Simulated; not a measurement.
# BPd3Tb, LDA +U with spin-orbit coupling: a self-consistent calculation at fixed positions

Program: an electronic-structure code (development build), plane waves with its own PAW datasets. The cell is a known structure type with other elements put in, then strained and with its atoms displaced. It was generated, and needn't be a real material.

## Input

Lengths are in Å, energies in eV and positions fractional. Keys for the starting density, mixing and convergence are left out.

```yaml
crystal:
  lattice:
    - [3.887126, 0.046274, -0.04036]
    - [0.046274, 4.159725, -0.011607]
    - [-0.04036, -0.011607, 4.068094]
  atoms:
    - { symbol: B, position: [0.443, 0.470585, 0.45186] }
    - { symbol: Pd, position: [0.019011, 0.498923, 0.555205], spin: 1, spin_axis: [0.97722, 0.03249, -0.20971] }
    - { symbol: Pd, position: [0.530598, 0.979331, 0.487064], spin: 1, spin_axis: [0.97722, 0.03249, -0.20971] }
    - { symbol: Pd, position: [0.485074, 0.51201, 0.012596], spin: 1, spin_axis: [0.97722, 0.03249, -0.20971] }
    - { symbol: Tb, position: [0.036361, 0.017521, 0.015346], spin: 6, spin_axis: [0.97722, 0.03249, -0.20971] }
kpoints:
  mp_grid: { grid: [5, 4, 5], shift: [0.5, 0.5, 0.0] }
magnetization:
  noncollinear: true
  spin_orbit: true
scf:
  occupations: { method: fermi_dirac }
hamiltonian:
  pseudopotentials: { kind: paw_fr }
  xc: lda
  hubbard:
    projectors: all-electron-ortho-atomic
    sites: [{ species: Tb, l: f, u_eff: 4.84 }]
basis:
  ecutwfc: 420
```

## Result

- Free energy: -30434.1421 eV per cell, -6086.8284 eV per atom (its zero depends on the PAW datasets)
- Energy extrapolated to zero smearing: -30434.0944 eV per cell
- Valence electrons: 76
- k-points at the start of the run: 100
- Spin: spinor wavefunctions
- Total spin moment of the cell: about (3.4, 0.0, -5.1) μB

Electrons near each atom are the smooth valence density's integral over a sphere (radii in Å: B 1.15, Pd 1.40, Tb 1.40). The spheres may overlap, only waves up to 11 Å⁻¹ are summed, and the values aren't ionic charges. The spin moments are the program's own, under a smooth weight round each atom that overlaps its neighbours', so an atom can show some of a neighbour's spin and they needn't add up to the total.

| Atom | Electrons | Spin moment (x, y, z), μB |
|---|---|---|
| B 1 | 4.33 | 0.01, 0.00, -0.01 |
| Pd 2 | 18.09 | 0.01, 0.00, -0.02 |
| Pd 3 | 17.81 | 0.01, 0.00, -0.02 |
| Pd 4 | 18.01 | 0.02, 0.00, -0.02 |
| Tb 5 | 17.05 | 3.20, 0.01, -4.76 |

Eigenvalues of the Hubbard occupation matrices (spin and orbital together):

- Tb 5 4f: 0.01 0.01 0.01 0.01 0.01 0.02 1.00 1.00 1.00 1.00 1.00 1.00 1.00 1.00

Long-wave Fourier components of the smooth valence density, as its integral over the cell times exp(-iG·r), in electrons:

| h k l | d, Å | Re | Im |
|---|---|---|---|
| 0 1 0 | 4.159 | -2.12 | 0.87 |
| 0 0 1 | 4.067 | -1.11 | 0.55 |
| 1 0 0 | 3.886 | -1.96 | -4.13 |
| 0 1 -1 | 2.916 | 0.46 | 3.02 |
| 0 1 1 | 2.900 | 0.49 | -6.03 |
| 1 1 0 | 2.872 | 0.41 | -0.76 |
| 1 0 -1 | 2.838 | 1.07 | -8.83 |
| 1 -1 0 | 2.807 | 1.50 | 5.73 |
| 1 0 1 | 2.782 | 1.38 | 0.95 |
| 1 1 -1 | 2.367 | 35.4 | -0.73 |
| 1 1 1 | 2.326 | 33.8 | -8.92 |
| 1 -1 -1 | 2.322 | 34.1 | 0.55 |
| 1 -1 1 | 2.299 | 33.5 | -7.75 |
| 0 2 0 | 2.079 | 31.3 | -0.55 |

This state isn't known to be the ground state. An open f shell has many self-consistent states, and a run often ends in a higher one.
